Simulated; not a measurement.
# Sm4Cr2S6, PBE: a self-consistent calculation at fixed positions

Program: an electronic-structure code (development build), plane waves with its own PAW datasets. The cell is a known structure type with other elements put in, at an estimated volume. It was generated, and needn't be a real material.

## Input

Lengths are in Å, energies in eV and positions fractional. Keys for the starting density, mixing and convergence are left out.

```yaml
crystal:
  lattice:
    - [6.297819, 0.0, 0.0]
    - [2.829453, 5.915068, 0.0]
    - [2.744694, 1.102215, 6.710977]
  atoms:
    - { symbol: Sm, position: [0.34312, 0.05436, 0.80488] }
    - { symbol: Sm, position: [0.65688, 0.94564, 0.19512] }
    - { symbol: Sm, position: [0.08398, 0.68416, 0.67076] }
    - { symbol: Sm, position: [0.91602, 0.31584, 0.32924] }
    - { symbol: Cr, position: [0.35986, 0.55818, 0.18368] }
    - { symbol: Cr, position: [0.64014, 0.44182, 0.81632] }
    - { symbol: S, position: [0.129, 0.8568, 0.2391] }
    - { symbol: S, position: [0.871, 0.1432, 0.7609] }
    - { symbol: S, position: [0.309, 0.4133, 0.9924] }
    - { symbol: S, position: [0.691, 0.5867, 0.0076] }
    - { symbol: S, position: [0.3997, 0.3369, 0.4122] }
    - { symbol: S, position: [0.6003, 0.6631, 0.5878] }
kpoints:
  mp_grid: { grid: [4, 3, 3], shift: [0.0, 0.0, 0.5] }
magnetization:
  spin_polarized: false
scf:
  occupations: { method: cold, width: 0.2631 }
  lower_state_search: "off"
hamiltonian:
  pseudopotentials: { kind: paw }
  xc: pbe
total_charge: -2
basis:
  ecutwfc: 420
```

## Result

- Free energy: -45114.7615 eV per cell, -3759.5635 eV per atom (its zero depends on the PAW datasets)
- Energy extrapolated to zero smearing: -45114.3095 eV per cell
- Valence electrons: 130
- k-points at the start of the run: 19
- Spin: not polarised

Electrons near each atom are the smooth valence density's integral over a sphere (radii in Å: Sm 1.40, Cr 1.40, S 1.32). The spheres may overlap, only waves up to 11 Å⁻¹ are summed, and the values aren't ionic charges.

| Atom | Electrons |
|---|---|
| Sm 1 | 13.81 |
| Sm 2 | 13.81 |
| Sm 3 | 13.82 |
| Sm 4 | 13.82 |
| Cr 5 | 15.43 |
| Cr 6 | 15.43 |
| S 7 | 5.85 |
| S 8 | 5.85 |
| S 9 | 5.90 |
| S 10 | 5.90 |
| S 11 | 5.95 |
| S 12 | 5.95 |

Long-wave Fourier components of the smooth valence density, as its integral over the cell times exp(-iG·r), in electrons:

| h k l | d, Å | Re | Im |
|---|---|---|---|
| 0 0 1 | 6.711 | 8.67 | 0.00 |
| 0 1 0 | 5.837 | -16.3 | 0.00 |
| 1 0 0 | 5.445 | -12.1 | 0.00 |
| 1 1 1 | 5.089 | 8.33 | 0.00 |
| 1 0 1 | 4.981 | -13.0 | 0.00 |
| 1 1 0 | 4.980 | 10.5 | 0.00 |
| 0 1 1 | 4.807 | -0.79 | 0.00 |
| 0 1 -1 | 4.088 | 0.67 | 0.00 |
| 1 0 -1 | 3.738 | -18.8 | 0.00 |
| 1 1 2 | 3.507 | 16.2 | 0.00 |
| 1 -1 0 | 3.413 | -3.65 | 0.00 |
| 1 1 -1 | 3.401 | -6.23 | 0.00 |
| 0 0 2 | 3.356 | -36.2 | 0.00 |
| 1 0 2 | 3.310 | -7.35 | 0.00 |

This state isn't known to be the ground state.
